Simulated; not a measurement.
# RbAs2O4Br, PBE: a self-consistent calculation at fixed positions

Program: an electronic-structure code (development build), plane waves with its own PAW datasets. The cell is a known structure type with other elements put in, at an estimated volume. It was generated, and needn't be a real material.

## Input

Lengths are in Å, energies in eV and positions fractional. Keys for the starting density, mixing and convergence are left out.

```yaml
crystal:
  lattice:
    - [3.865749, 0.0, 0.0]
    - [0.0, 3.865749, 0.0]
    - [0.0, 0.0, 9.179241]
  atoms:
    - { symbol: Rb, position: [0.0, 0.0, 0.0] }
    - { symbol: As, position: [0.5, 0.5, 0.7293] }
    - { symbol: As, position: [0.5, 0.5, 0.2707] }
    - { symbol: O, position: [0.5, 0.0, 0.854] }
    - { symbol: O, position: [0.0, 0.5, 0.854] }
    - { symbol: O, position: [0.5, 0.0, 0.146] }
    - { symbol: O, position: [0.0, 0.5, 0.146] }
    - { symbol: Br, position: [0.0, 0.0, 0.5] }
kpoints:
  mp_grid: { grid: [5, 5, 2], shift: [0.0, 0.0, 0.5] }
magnetization:
  spin_polarized: false
scf:
  occupations: { method: cold, width: 0.0613 }
  lower_state_search: "off"
hamiltonian:
  pseudopotentials: { kind: paw }
  xc: pbe
basis:
  ecutwfc: 420
```

## Result

- Free energy: -18022.3967 eV per cell, -2252.7996 eV per atom (its zero depends on the PAW datasets)
- Energy extrapolated to zero smearing: -18022.3948 eV per cell
- Valence electrons: 70
- k-points at the start of the run: 6
- Spin: not polarised

Electrons near each atom are the smooth valence density's integral over a sphere (radii in Å: Rb 1.40, As 1.40, O 0.95, Br 1.40). The spheres may overlap, only waves up to 11 Å⁻¹ are summed, and the values aren't ionic charges.

| Atom | Electrons |
|---|---|
| Rb 1 | 7.85 |
| As 2 | 13.43 |
| As 3 | 13.43 |
| O 4 | 5.45 |
| O 5 | 5.45 |
| O 6 | 5.45 |
| O 7 | 5.45 |
| Br 8 | 5.96 |

Long-wave Fourier components of the smooth valence density, as its integral over the cell times exp(-iG·r), in electrons:

| h k l | d, Å | Re | Im |
|---|---|---|---|
| 0 0 1 | 9.179 | 12.3 | 0.00 |
| 0 0 2 | 4.590 | -17.7 | 0.00 |
| 0 1 0 | 3.866 | -12.8 | 0.00 |
| 1 0 0 | 3.866 | -12.8 | 0.00 |
| 0 1 1 | 3.563 | 4.27 | 0.00 |
| 0 1 -1 | 3.563 | 4.27 | 0.00 |
| 1 0 1 | 3.563 | 4.27 | 0.00 |
| 1 0 -1 | 3.563 | 4.27 | 0.00 |
| 0 0 3 | 3.060 | -7.54 | 0.00 |
| 0 1 2 | 2.957 | 25.7 | 0.00 |
| 0 1 -2 | 2.957 | 25.7 | 0.00 |
| 1 0 2 | 2.957 | 25.7 | 0.00 |
| 1 0 -2 | 2.957 | 25.7 | 0.00 |
| 1 1 0 | 2.733 | 7.93 | 0.00 |

This state isn't known to be the ground state.
